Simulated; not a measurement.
# O3CrPr, revPBE: a self-consistent calculation at fixed positions

Program: an electronic-structure code (development build), plane waves with its own PAW datasets. The cell is a known structure type with other elements put in, then strained and with its atoms displaced. It was generated, and needn't be a real material.

## Input

Lengths are in Å, energies in eV and positions fractional. Keys for the starting density, mixing and convergence are left out.

```yaml
crystal:
  lattice:
    - [3.722475, -0.098083, -0.002813]
    - [-0.098083, 3.825541, 0.007031]
    - [-0.002813, 0.007031, 3.764733]
  atoms:
    - { symbol: O, position: [0.499304, 0.994866, 0.984693] }
    - { symbol: O, position: [0.015696, 0.482578, 0.996502] }
    - { symbol: O, position: [0.007236, 0.972705, 0.524615] }
    - { symbol: Cr, position: [0.056857, 0.999036, 0.045067] }
    - { symbol: Pr, position: [0.485562, 0.433875, 0.530816] }
kpoints:
  mp_grid: { grid: [5, 5, 5], shift: [0.5, 0.0, 0.5] }
magnetization:
  spin_polarized: false
scf:
  occupations: { method: fermi_dirac }
  lower_state_search: "off"
hamiltonian:
  pseudopotentials: { kind: paw }
  xc: revpbe
basis:
  ecutwfc: 420
```

## Result

- Free energy: -12031.9949 eV per cell, -2406.3990 eV per atom (its zero depends on the PAW datasets)
- Energy extrapolated to zero smearing: -12031.7854 eV per cell
- Valence electrons: 45
- k-points at the start of the run: 63
- Spin: not polarised

Electrons near each atom are the smooth valence density's integral over a sphere (radii in Å: O 0.95, Cr 1.40, Pr 1.40). The spheres may overlap, only waves up to 11 Å⁻¹ are summed, and the values aren't ionic charges.

| Atom | Electrons |
|---|---|
| O 1 | 5.86 |
| O 2 | 5.76 |
| O 3 | 5.78 |
| Cr 4 | 15.50 |
| Pr 5 | 10.49 |

Long-wave Fourier components of the smooth valence density, as the integral over the cell of the density times exp(-iG·r), in electrons:

| h k l | d, Å | Re | Im |
|---|---|---|---|
| 0 1 0 | 3.822 | 8.81 | -2.55 |
| 0 0 1 | 3.765 | 7.97 | -0.17 |
| 1 0 0 | 3.719 | 7.61 | -5.14 |
| 1 -1 0 | 2.737 | 8.66 | -4.64 |
| 0 1 1 | 2.687 | 8.78 | -1.41 |
| 0 1 -1 | 2.677 | 8.23 | 3.24 |
| 1 0 -1 | 2.647 | 8.92 | 0.11 |
| 1 0 1 | 2.644 | 7.41 | -5.51 |
| 1 1 0 | 2.599 | 7.71 | -0.40 |
| 1 -1 -1 | 2.218 | -6.15 | 1.29 |
| 1 -1 1 | 2.210 | -7.03 | -1.22 |
| 1 1 1 | 2.140 | -7.08 | -5.63 |
| 1 1 -1 | 2.137 | -5.00 | -3.09 |
| 0 2 0 | 1.911 | 15.9 | 3.35 |

This state isn't known to be the ground state. Spin polarisation was switched off, and a magnetic state may lie much lower.
